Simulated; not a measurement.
# CeSn2As2, r2SCAN: a self-consistent calculation at fixed positions

Program: an electronic-structure code (development build), plane waves with its own PAW datasets. The cell is a known structure type with other elements put in, then strained and with its atoms displaced. It was generated, and needn't be a real material.

## Input

Lengths are in Å, energies in eV and positions fractional. Keys for the starting density, mixing and convergence are left out.

```yaml
crystal:
  lattice:
    - [2.259827, 3.61851, 0.113886]
    - [-2.191828, 3.579251, -0.067196]
    - [0.361064, -2.34213, 8.826731]
  atoms:
    - { symbol: Ce, position: [0.998563, 0.011036, 0.984182] }
    - { symbol: Sn, position: [0.197999, 0.219091, 0.619602] }
    - { symbol: Sn, position: [0.789123, 0.810201, 0.361294] }
    - { symbol: As, position: [0.433606, 0.407917, 0.218805] }
    - { symbol: As, position: [0.580894, 0.596642, 0.778955] }
kpoints:
  mp_grid: { grid: [5, 5, 2], shift: [0.5, 0.0, 0.0] }
magnetization:
  spin_polarized: false
scf:
  occupations: { method: fermi_dirac }
  lower_state_search: standard
hamiltonian:
  pseudopotentials: { kind: paw }
  xc: r2scan
basis:
  ecutwfc: 500
```

## Result

- Free energy: -28398.3580 eV per cell, -5679.6716 eV per atom (its zero depends on the PAW datasets)
- Energy extrapolated to zero smearing: -28398.2049 eV per cell
- Valence electrons: 70
- k-points at the start of the run: 26
- Spin: not polarised

Electrons near each atom are the smooth valence density's integral over a sphere (radii in Å: Ce 1.40, Sn 1.40, As 1.40). The spheres may overlap, only waves up to 11 Å⁻¹ are summed, and the values aren't ionic charges.

| Atom | Electrons |
|---|---|
| Ce 1 | 9.26 |
| Sn 2 | 12.11 |
| Sn 3 | 12.15 |
| As 4 | 14.11 |
| As 5 | 14.13 |

Long-wave Fourier components of the smooth valence density, as its integral over the cell times exp(-iG·r), in electrons:

| h k l | d, Å | Re | Im |
|---|---|---|---|
| 0 0 1 | 8.819 | -2.01 | 0.01 |
| 0 0 2 | 4.410 | -16.7 | 1.03 |
| 1 0 0 | 3.811 | -8.94 | 1.24 |
| 0 1 0 | 3.679 | -7.45 | -0.64 |
| 0 1 -1 | 3.670 | -1.74 | 1.31 |
| 1 0 -1 | 3.586 | -4.70 | -0.53 |
| 1 1 -1 | 3.560 | -7.86 | -0.19 |
| 1 1 0 | 3.482 | 1.23 | -0.19 |
| 1 0 1 | 3.417 | 1.14 | 2.01 |
| 0 1 1 | 3.175 | -1.34 | -0.03 |
| 0 1 -2 | 3.157 | 40.8 | -5.25 |
| 1 1 -2 | 3.145 | -1.75 | -1.75 |
| 1 1 1 | 2.992 | 39.4 | -0.70 |
| 1 0 -2 | 2.982 | 39.6 | -3.26 |

This state isn't known to be the ground state.
